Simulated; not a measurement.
# CsH, PBE: a self-consistent calculation at fixed positions

Program: an electronic-structure code (development build), plane waves with its own PAW datasets. The cell matches entry 9008622 of the Crystallography Open Database, at 1.045 times its volume per atom.

## Input

Lengths are in Å, energies in eV and positions fractional. Keys for the starting density, mixing and convergence are left out.

```yaml
crystal:
  lattice:
    - [0.0, 3.235303, 3.235303]
    - [3.235303, 0.0, 3.235303]
    - [3.235303, 3.235303, 0.0]
  atoms:
    - { symbol: Cs, position: [0.0, 0.0, 0.0] }
    - { symbol: H, position: [0.5, 0.5, 0.5] }
kpoints:
  mp_grid: { grid: [5, 5, 5], shift: [0.0, 0.0, 0.0] }
magnetization:
  spin_polarized: false
scf:
  occupations: { method: fermi_dirac }
  lower_state_search: "off"
hamiltonian:
  pseudopotentials: { kind: paw }
  xc: pbe
basis:
  ecutwfc: 420
```

## Result

- Free energy: -5686.9571 eV per cell, -2843.4786 eV per atom (its zero depends on the PAW datasets)
- Energy extrapolated to zero smearing: -5686.9571 eV per cell
- Valence electrons: 10
- k-points at the start of the run: 10
- Spin: not polarised

Electrons near each atom are the smooth valence density's integral over a sphere (radii in Å: Cs 1.40, H 0.66). The spheres may overlap, only waves up to 11 Å⁻¹ are summed, and the values aren't ionic charges.

| Atom | Electrons |
|---|---|
| Cs 1 | 6.68 |
| H 2 | 0.59 |

Long-wave Fourier components of the smooth valence density, as its integral over the cell times exp(-iG·r), in electrons:

| h k l | d, Å | Re | Im |
|---|---|---|---|
| 0 0 1 | 3.736 | 3.29 | 0.00 |
| 0 1 0 | 3.736 | 3.29 | 0.00 |
| 1 0 0 | 3.736 | 3.29 | 0.00 |
| 1 1 1 | 3.736 | 3.29 | 0.00 |
| 0 1 1 | 3.235 | 4.41 | 0.00 |
| 1 0 1 | 3.235 | 4.41 | 0.00 |
| 1 1 0 | 3.235 | 4.41 | 0.00 |
| 0 1 -1 | 2.288 | 1.87 | 0.00 |
| 1 0 -1 | 2.288 | 1.87 | 0.00 |
| 1 1 2 | 2.288 | 1.87 | 0.00 |
| 1 2 1 | 2.288 | 1.87 | 0.00 |
| 1 -1 0 | 2.288 | 1.87 | 0.00 |
| 2 1 1 | 2.288 | 1.87 | 0.00 |
| 0 1 2 | 1.951 | 0.11 | 0.00 |

This state isn't known to be the ground state.
